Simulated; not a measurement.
# ZrS, a composed functional: a self-consistent calculation at fixed positions

Program: an electronic-structure code (development build), plane waves with its own PAW datasets. The cell matches entry 9008781 of the Crystallography Open Database, at 1.019 times its volume per atom.

## Input

Lengths are in Å, energies in eV and positions fractional. Keys for the starting density, mixing and convergence are left out.

```yaml
crystal:
  lattice:
    - [0.0, 2.641239, 2.641239]
    - [2.641239, 0.0, 2.641239]
    - [2.641239, 2.641239, 0.0]
  atoms:
    - { symbol: Zr, position: [0.0, 0.0, 0.0] }
    - { symbol: S, position: [0.5, 0.5, 0.5] }
kpoints:
  mp_grid: { grid: [4, 4, 4], shift: [0, 0, 0] }
magnetization:
  spin_polarized: false
scf:
  occupations: { method: fermi_dirac }
hamiltonian:
  pseudopotentials: { kind: paw }
  xc: { exchange: pbesol, correlation: pbesol, exx: { coeff: 0.322 } }
basis:
  ecutwfc: 420
```

## Result

The hybrid ran on the mesh above. Its free energy and density were then corrected to a 6×6×6 mesh, by adding the change that a PBEsol run showed between the two meshes.

- Free energy: -5046.4395 eV per cell, -2523.2198 eV per atom (its zero depends on the PAW datasets)
- Valence electrons: 18
- k-points at the start of the run: 8
- Spin: not polarised

Electrons near each atom are the smooth valence density's integral over a sphere (radii in Å: Zr 1.40, S 1.32). The spheres may overlap, only waves up to 11 Å⁻¹ are summed, and the values aren't ionic charges.

| Atom | Electrons |
|---|---|
| Zr 1 | 10.01 |
| S 2 | 5.62 |

Long-wave Fourier components of the smooth valence density, as its integral over the cell times exp(-iG·r), in electrons:

| h k l | d, Å | Re | Im |
|---|---|---|---|
| 0 0 1 | 3.050 | 3.27 | 0.00 |
| 0 1 0 | 3.050 | 3.27 | 0.00 |
| 1 0 0 | 3.050 | 3.27 | 0.00 |
| 1 1 1 | 3.050 | 3.27 | 0.00 |
| 0 1 1 | 2.641 | 6.97 | 0.00 |
| 1 0 1 | 2.641 | 6.97 | 0.00 |
| 1 1 0 | 2.641 | 6.97 | 0.00 |
| 0 1 -1 | 1.868 | 3.26 | 0.00 |
| 1 0 -1 | 1.868 | 3.26 | 0.00 |
| 1 1 2 | 1.868 | 3.26 | 0.00 |
| 1 2 1 | 1.868 | 3.26 | 0.00 |
| 1 -1 0 | 1.868 | 3.26 | 0.00 |
| 2 1 1 | 1.868 | 3.26 | 0.00 |
| 0 1 2 | 1.593 | 1.70 | 0.00 |

This state isn't known to be the ground state.
